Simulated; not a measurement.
# Mn, PBE: a self-consistent calculation at fixed positions

Program: an electronic-structure code (development build), plane waves with its own PAW datasets. The system is an isolated atom, molecule or cluster in a periodic box.

## Input

Lengths are in Å, energies in eV and positions fractional. Keys for the starting density, mixing and convergence are left out.

```yaml
crystal:
  lattice:
    - [5.683749, 0.0, 0.0]
    - [0.0, 7.239631, 0.0]
    - [0.0, 0.0, 6.774075]
  atoms:
    - { symbol: Mn, position: [0.097412, 0.372079, 0.262132] }
kpoints:
  mp_grid: { grid: [1, 1, 1], shift: [0.0, 0.0, 0.0] }
magnetization:
  spin_polarized: false
scf:
  occupations: { method: fermi_dirac }
  lower_state_search: "off"
hamiltonian:
  pseudopotentials: { kind: paw }
  xc: pbe
basis:
  ecutwfc: 420
```

## Result

- Free energy: -3891.1206 eV per cell, -3891.1206 eV per atom (its zero depends on the PAW datasets)
- Energy extrapolated to zero smearing: -3890.7186 eV per cell
- Valence electrons: 15
- k-points at the start of the run: 1
- Spin: not polarised

Electrons near each atom are the smooth valence density's integral over a sphere (radii in Å: Mn 1.40). The spheres may overlap, only waves up to 11 Å⁻¹ are summed, and the values aren't ionic charges.

| Atom | Electrons |
|---|---|
| Mn 1 | 13.63 |

Long-wave Fourier components of the smooth valence density, as its integral over the cell times exp(-iG·r), in electrons:

| h k l | d, Å | Re | Im |
|---|---|---|---|
| 0 1 0 | 7.240 | -9.57 | -9.93 |
| 0 0 1 | 6.774 | -1.04 | -13.6 |
| 1 0 0 | 5.684 | 10.7 | -7.52 |
| 0 1 1 | 4.946 | -8.46 | 9.51 |
| 0 1 -1 | 4.946 | 9.80 | -8.11 |
| 1 1 0 | 4.471 | -12.1 | -2.34 |
| 1 -1 0 | 4.471 | -1.90 | 12.1 |
| 1 0 1 | 4.354 | -7.73 | -9.40 |
| 1 0 -1 | 4.354 | 6.21 | 10.5 |
| 1 1 1 | 3.731 | -1.33 | 11.4 |
| 1 1 -1 | 3.731 | 3.05 | -11.1 |
| 1 -1 1 | 3.731 | 11.5 | 0.91 |
| 1 -1 -1 | 3.731 | -11.2 | -2.64 |
| 0 2 0 | 3.620 | -0.42 | 11.4 |

This state isn't known to be the ground state.
